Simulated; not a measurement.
# K2RuO2, a composed functional: a self-consistent calculation at fixed positions

Program: an electronic-structure code (development build), plane waves with its own PAW datasets. The cell is a known structure type with other elements put in, then strained and with its atoms displaced. It was generated, and needn't be a real material.

## Input

Lengths are in Å, energies in eV and positions fractional. Keys for the starting density, mixing and convergence are left out.

```yaml
crystal:
  lattice:
    - [0.018623, 3.790999, -0.038034]
    - [3.686189, 0.018623, 0.033105]
    - [1.793917, 1.972009, -6.559886]
  atoms:
    - { symbol: K, position: [0.326257, 0.335961, 0.339807], spin: 0.0 }
    - { symbol: K, position: [0.679611, 0.663729, 0.660951], spin: 0.0 }
    - { symbol: Ru, position: [0.990816, 0.979915, 0.007779], spin: 2.0 }
    - { symbol: O, position: [0.140552, 0.150728, 0.72968], spin: 0.0 }
    - { symbol: O, position: [0.87437, 0.854248, 0.26649], spin: 0.0 }
kpoints:
  mp_grid: { grid: [5, 5, 3], shift: [0, 0, 0] }
magnetization:
  spin_polarized: true
scf:
  occupations: { method: gaussian, width: 0.2109 }
hamiltonian:
  pseudopotentials: { kind: paw }
  xc: { exchange: pbe, correlation: pbe, exx: { coeff: 0.147 } }
basis:
  ecutwfc: 420
```

## Result

- Free energy: -10089.6941 eV per cell, -2017.9388 eV per atom (its zero depends on the PAW datasets)
- Energy extrapolated to zero smearing: -10089.6864 eV per cell
- Valence electrons: 46
- k-points at the start of the run: 38
- Spin: collinear
- Total spin moment of the cell: about 0.8 μB

Electrons near each atom are the smooth valence density's integral over a sphere (radii in Å: K 1.40, Ru 1.40, O 0.95). The spheres may overlap, only waves up to 11 Å⁻¹ are summed, and the values aren't ionic charges. The spin moments are the program's own, from other spheres that don't overlap.

| Atom | Electrons | Spin moment, μB |
|---|---|---|
| K 1 | 7.93 | 0.00 |
| K 2 | 7.93 | 0.00 |
| Ru 3 | 15.85 | 0.34 |
| O 4 | 5.70 | 0.05 |
| O 5 | 5.82 | 0.06 |

Long-wave Fourier components of the smooth valence density, as its integral over the cell times exp(-iG·r), in electrons:

| h k l | d, Å | Re | Im |
|---|---|---|---|
| 0 0 1 | 6.556 | 4.79 | -0.64 |
| 1 0 1 | 3.661 | 11.5 | 0.02 |
| 1 0 0 | 3.622 | 12.4 | 0.39 |
| 0 1 0 | 3.565 | 10.7 | 1.25 |
| 0 1 1 | 3.531 | 12.7 | 0.84 |
| 0 0 2 | 3.278 | -3.52 | -1.29 |
| 1 0 2 | 2.893 | 11.7 | -0.42 |
| 0 1 -1 | 2.843 | 11.1 | 1.83 |
| 1 0 -1 | 2.835 | 11.4 | 1.23 |
| 0 1 2 | 2.793 | 11.7 | 0.16 |
| 1 1 1 | 2.656 | 25.5 | 0.51 |
| 1 -1 0 | 2.629 | 25.1 | -0.99 |
| 1 -1 1 | 2.463 | 2.09 | -0.79 |
| 1 1 2 | 2.463 | 2.94 | 0.76 |

This state isn't known to be the ground state.
